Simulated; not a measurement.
# Sc2Na6, PBEsol: a self-consistent calculation at fixed positions

Program: an electronic-structure code (development build), plane waves with its own PAW datasets. The cell is a known structure type with other elements put in, at an estimated volume. It was generated, and needn't be a real material.

## Input

Lengths are in Å, energies in eV and positions fractional. Keys for the starting density, mixing and convergence are left out.

```yaml
crystal:
  lattice:
    - [6.803231, 0.0, 0.0]
    - [-3.401615, 5.891773, 0.0]
    - [0.0, 0.0, 3.906787]
  atoms:
    - { symbol: Sc, position: [0.3333, 0.6667, 0.25] }
    - { symbol: Sc, position: [0.6666, 0.3333, 0.75] }
    - { symbol: Na, position: [0.375, 0.292, 0.25] }
    - { symbol: Na, position: [0.083, 0.375, 0.75] }
    - { symbol: Na, position: [0.708, 0.083, 0.25] }
    - { symbol: Na, position: [0.625, 0.708, 0.75] }
    - { symbol: Na, position: [0.917, 0.625, 0.25] }
    - { symbol: Na, position: [0.292, 0.917, 0.75] }
kpoints:
  mp_grid: { grid: [3, 3, 5], shift: [0.0, 0.0, 0.5] }
magnetization:
  spin_polarized: false
scf:
  occupations: { method: fermi_dirac }
  lower_state_search: "off"
hamiltonian:
  pseudopotentials: { kind: paw }
  xc: pbesol
basis:
  ecutwfc: 420
```

## Result

- Free energy: -13068.2901 eV per cell, -1633.5363 eV per atom (its zero depends on the PAW datasets)
- Energy extrapolated to zero smearing: -13068.2139 eV per cell
- Valence electrons: 76
- k-points at the start of the run: 15
- Spin: not polarised

Electrons near each atom are the smooth valence density's integral over a sphere (radii in Å: Sc 1.40, Na 1.40). The spheres may overlap, only waves up to 11 Å⁻¹ are summed, and the values aren't ionic charges.

| Atom | Electrons |
|---|---|
| Sc 1 | 9.70 |
| Sc 2 | 9.70 |
| Na 3 | 8.62 |
| Na 4 | 8.62 |
| Na 5 | 8.62 |
| Na 6 | 8.62 |
| Na 7 | 8.62 |
| Na 8 | 8.62 |

Long-wave Fourier components of the smooth valence density, as its integral over the cell times exp(-iG·r), in electrons:

| h k l | d, Å | Re | Im |
|---|---|---|---|
| 0 1 0 | 5.892 | -11.0 | 0.00 |
| 1 0 0 | 5.892 | -11.0 | 0.00 |
| 1 -1 0 | 5.892 | -11.0 | 0.00 |
| 1 1 0 | 3.402 | -2.91 | 0.00 |
| 1 -2 0 | 3.402 | -2.91 | 0.00 |
| 2 -1 0 | 3.402 | -2.91 | 0.01 |
| 0 1 1 | 3.256 | 1.15 | 0.00 |
| 0 1 -1 | 3.256 | -1.15 | 0.00 |
| 1 0 1 | 3.256 | -1.15 | 0.00 |
| 1 0 -1 | 3.256 | 1.15 | 0.00 |
| 1 -1 1 | 3.256 | 1.15 | 0.00 |
| 1 -1 -1 | 3.256 | -1.15 | 0.00 |
| 0 2 0 | 2.946 | -10.8 | 0.00 |
| 2 0 0 | 2.946 | -10.8 | 0.00 |

This state isn't known to be the ground state.
